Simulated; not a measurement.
# Te2BiO2, r2SCAN: a self-consistent calculation at fixed positions

Program: an electronic-structure code (development build), plane waves with its own PAW datasets. The cell is a known structure type with other elements put in, at an estimated volume. It was generated, and needn't be a real material.

## Input

Lengths are in Å, energies in eV and positions fractional. Keys for the starting density, mixing and convergence are left out.

```yaml
crystal:
  lattice:
    - [0.0, 4.030648, 0.0]
    - [4.030648, 0.0, 0.0]
    - [2.015324, 2.015324, -6.862294]
  atoms:
    - { symbol: Te, position: [0.344, 0.344, 0.312] }
    - { symbol: Te, position: [0.656, 0.656, 0.688] }
    - { symbol: Bi, position: [0.0, 0.0, 0.0] }
    - { symbol: O, position: [0.25, 0.75, 0.5] }
    - { symbol: O, position: [0.75, 0.25, 0.5] }
kpoints:
  mp_grid: { grid: [5, 5, 3], shift: [0.0, 0.0, 0.0] }
magnetization:
  spin_polarized: false
scf:
  occupations: { method: fermi_dirac }
  lower_state_search: "off"
hamiltonian:
  pseudopotentials: { kind: paw }
  xc: r2scan
basis:
  ecutwfc: 500
```

## Result

- Free energy: -27532.0972 eV per cell, -5506.4194 eV per atom (its zero depends on the PAW datasets)
- Energy extrapolated to zero smearing: -27532.0504 eV per cell
- Valence electrons: 59
- k-points at the start of the run: 24
- Spin: not polarised

Electrons near each atom are the smooth valence density's integral over a sphere (radii in Å: Te 1.40, Bi 1.40, O 0.95). The spheres may overlap, only waves up to 11 Å⁻¹ are summed, and the values aren't ionic charges.

| Atom | Electrons |
|---|---|
| Te 1 | 13.73 |
| Te 2 | 13.73 |
| Bi 3 | 12.69 |
| O 4 | 5.51 |
| O 5 | 5.51 |

Long-wave Fourier components of the smooth valence density, as its integral over the cell times exp(-iG·r), in electrons:

| h k l | d, Å | Re | Im |
|---|---|---|---|
| 0 0 1 | 6.862 | -9.02 | 0.00 |
| 0 1 0 | 3.867 | -2.53 | 0.00 |
| 0 1 1 | 3.867 | -2.53 | 0.00 |
| 1 0 0 | 3.867 | -2.53 | 0.00 |
| 1 0 1 | 3.867 | -2.53 | 0.00 |
| 0 0 2 | 3.431 | 3.80 | 0.00 |
| 0 1 2 | 3.024 | 26.1 | 0.00 |
| 0 1 -1 | 3.024 | 26.1 | 0.00 |
| 1 0 2 | 3.024 | 26.1 | 0.00 |
| 1 0 -1 | 3.024 | 26.1 | 0.00 |
| 1 1 1 | 2.850 | 16.5 | 0.00 |
| 1 -1 0 | 2.850 | 16.5 | 0.00 |
| 1 1 0 | 2.632 | 8.57 | 0.00 |
| 1 1 2 | 2.632 | 8.56 | 0.00 |

This state isn't known to be the ground state.
